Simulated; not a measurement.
# CuEr, PBE: a self-consistent calculation at fixed positions

Program: an electronic-structure code (development build), plane waves with its own PAW datasets. The cell matches entry 1524171 of the Crystallography Open Database, at 1.043 times its volume per atom.

## Input

Lengths are in Å, energies in eV and positions fractional. Keys for the starting density, mixing and convergence are left out.

```yaml
crystal:
  lattice:
    - [3.47784068, 0.0, 0.0]
    - [0.0, 3.47784068, 0.0]
    - [0.0, 0.0, 3.47784068]
  atoms:
    - { symbol: Cu, position: [0.0, 0.0, 0.0] }
    - { symbol: Er, position: [0.5, 0.5, 0.5] }
kpoints:
  mp_grid: { grid: [5, 5, 5], shift: [0.5, 0.5, 0.5] }
magnetization:
  spin_polarized: true
scf:
  occupations: { method: fermi_dirac }
hamiltonian:
  pseudopotentials: { kind: paw }
  xc: pbe
basis:
  ecutwfc: 420
```

## Result

- Free energy: -18712.8886 eV per cell, -9356.4443 eV per atom (its zero depends on the PAW datasets)
- Energy extrapolated to zero smearing: -18712.8040 eV per cell
- Valence electrons: 41
- k-points at the start of the run: 63 (the crystal's symmetry wasn't imposed)
- Spin: collinear
- Total spin moment of the cell: about 2.5 μB

Electrons near each atom are the smooth valence density's integral over a sphere (radii in Å: Cu 1.40, Er 1.40). The spheres may overlap, only waves up to 11 Å⁻¹ are summed, and the values aren't ionic charges. The spin moments are the program's own, from other spheres that don't overlap.

| Atom | Electrons | Spin moment, μB |
|---|---|---|
| Cu 1 | 18.43 | -0.01 |
| Er 2 | 19.88 | 2.53 |

Long-wave Fourier components of the smooth valence density, as its integral over the cell times exp(-iG·r), in electrons:

| h k l | d, Å | Re | Im |
|---|---|---|---|
| 0 0 1 | 3.478 | -0.28 | 0.00 |
| 0 1 0 | 3.478 | -0.28 | 0.00 |
| 1 0 0 | 3.478 | -0.28 | 0.00 |
| 0 1 1 | 2.459 | 25.6 | 0.00 |
| 0 1 -1 | 2.459 | 25.6 | 0.00 |
| 1 0 1 | 2.459 | 25.6 | 0.00 |
| 1 0 -1 | 2.459 | 25.6 | 0.00 |
| 1 1 0 | 2.459 | 25.6 | 0.00 |
| 1 -1 0 | 2.459 | 25.6 | 0.00 |
| 1 1 1 | 2.008 | 1.00 | 0.00 |
| 1 1 -1 | 2.008 | 1.00 | 0.00 |
| 1 -1 1 | 2.008 | 1.00 | 0.00 |
| 1 -1 -1 | 2.008 | 1.00 | 0.00 |
| 0 0 2 | 1.739 | 18.6 | 0.00 |

This state isn't known to be the ground state. An open f shell has many self-consistent states, and a run often ends in a higher one.
